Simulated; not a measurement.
# CLu, PBE: a self-consistent calculation at fixed positions

Program: an electronic-structure code (development build), plane waves with its own PAW datasets. The cell is a known structure type with other elements put in, then strained and with its atoms displaced. It was generated, and needn't be a real material.

## Input

Lengths are in Å, energies in eV and positions fractional. Keys for the starting density, mixing and convergence are left out.

```yaml
crystal:
  lattice:
    - [0.001586, 2.3304, 2.334442]
    - [2.331519, -0.000105, 2.336134]
    - [2.326955, 2.327528, 0.004459]
  atoms:
    - { symbol: C, position: [0.979143, 0.984358, 0.039585] }
    - { symbol: Lu, position: [0.508422, 0.531001, 0.485732] }
kpoints:
  mp_grid: { grid: [7, 7, 7], shift: [0.5, 0.5, 0.5] }
magnetization:
  spin_polarized: false
scf:
  occupations: { method: fermi_dirac }
  lower_state_search: "off"
hamiltonian:
  pseudopotentials: { kind: paw }
  xc: pbe
basis:
  ecutwfc: 420
```

## Result

- Free energy: -14983.1594 eV per cell, -7491.5797 eV per atom (its zero depends on the PAW datasets)
- Energy extrapolated to zero smearing: -14983.1407 eV per cell
- Valence electrons: 29
- k-points at the start of the run: 172
- Spin: not polarised

Electrons near each atom are the smooth valence density's integral over a sphere (radii in Å: C 1.06, Lu 1.40). The spheres may overlap, only waves up to 11 Å⁻¹ are summed, and the values aren't ionic charges.

| Atom | Electrons |
|---|---|
| C 1 | 3.84 |
| Lu 2 | 23.44 |

Long-wave Fourier components of the smooth valence density, as its integral over the cell times exp(-iG·r), in electrons:

| h k l | d, Å | Re | Im |
|---|---|---|---|
| 0 1 0 | 2.693 | -13.7 | 3.34 |
| 1 1 1 | 2.693 | -13.8 | 2.50 |
| 1 0 0 | 2.691 | -14.0 | 1.14 |
| 0 0 1 | 2.686 | -14.0 | -1.98 |
| 1 1 0 | 2.333 | 15.7 | -3.09 |
| 1 0 1 | 2.329 | 16.1 | 0.31 |
| 0 1 1 | 2.328 | 16.0 | -1.77 |
| 1 2 1 | 1.650 | 9.91 | -3.35 |
| 2 1 1 | 1.649 | 10.3 | -1.98 |
| 1 -1 0 | 1.648 | 10.4 | 1.41 |
| 0 1 -1 | 1.647 | 10.1 | -2.53 |
| 1 0 -1 | 1.646 | 10.3 | -1.14 |
| 1 1 2 | 1.646 | 10.4 | -0.85 |
| 2 2 1 | 1.408 | -6.69 | 3.10 |

This state isn't known to be the ground state.
